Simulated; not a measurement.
# GdPd3B, PBE: a self-consistent calculation at fixed positions

Program: an electronic-structure code (development build), plane waves with its own PAW datasets. The cell is strained, with displaced atoms. It was generated, and needn't be a real material.

## Input

Lengths are in Å, energies in eV and positions fractional. Keys for the starting density, mixing and convergence are left out.

```yaml
crystal:
  lattice:
    - [3.987972, 0.033334, -0.011467]
    - [0.033334, 4.220577, 0.094924]
    - [-0.011467, 0.094924, 4.176182]
  atoms:
    - { symbol: Gd, position: [0.995382, 0.95042, 0.020449] }
    - { symbol: Pd, position: [0.986195, 0.47995, 0.494797] }
    - { symbol: Pd, position: [0.528912, 0.986311, 0.517693] }
    - { symbol: Pd, position: [0.520243, 0.520408, 0.038768] }
    - { symbol: B, position: [0.50383, 0.542663, 0.479629] }
kpoints:
  mp_grid: { grid: [5, 4, 4], shift: [0.0, 0.0, 0.0] }
magnetization:
  spin_polarized: false
scf:
  occupations: { method: fermi_dirac }
  lower_state_search: "off"
hamiltonian:
  pseudopotentials: { kind: paw }
  xc: pbe
basis:
  ecutwfc: 420
```

## Result

- Free energy: -30400.4973 eV per cell, -6080.0995 eV per atom (its zero depends on the PAW datasets)
- Energy extrapolated to zero smearing: -30400.0492 eV per cell
- Valence electrons: 75
- k-points at the start of the run: 42
- Spin: not polarised

Electrons near each atom are the smooth valence density's integral over a sphere (radii in Å: Gd 1.40, Pd 1.40, B 1.15). The spheres may overlap, only waves up to 11 Å⁻¹ are summed, and the values aren't ionic charges.

| Atom | Electrons |
|---|---|
| Gd 1 | 16.12 |
| Pd 2 | 17.82 |
| Pd 3 | 17.75 |
| Pd 4 | 17.83 |
| B 5 | 3.86 |

Long-wave Fourier components of the smooth valence density, as its integral over the cell times exp(-iG·r), in electrons:

| h k l | d, Å | Re | Im |
|---|---|---|---|
| 0 1 0 | 4.217 | -3.36 | 5.93 |
| 0 0 1 | 4.173 | -3.39 | -4.31 |
| 1 0 0 | 3.987 | -2.62 | 5.93 |
| 0 1 1 | 3.036 | 0.76 | 8.18 |
| 1 1 0 | 2.921 | -0.50 | -1.17 |
| 0 1 -1 | 2.901 | -0.64 | 1.32 |
| 1 0 -1 | 2.892 | 0.13 | -1.35 |
| 1 0 1 | 2.874 | 0.51 | -1.36 |
| 1 -1 0 | 2.874 | 0.16 | 0.94 |
| 1 1 1 | 2.424 | 34.2 | -2.24 |
| 1 -1 -1 | 2.407 | 35.3 | -1.24 |
| 1 1 -1 | 2.364 | 34.1 | 5.87 |
| 1 -1 1 | 2.329 | 33.0 | -9.19 |
| 0 2 0 | 2.108 | 29.5 | 5.15 |

This state isn't known to be the ground state.
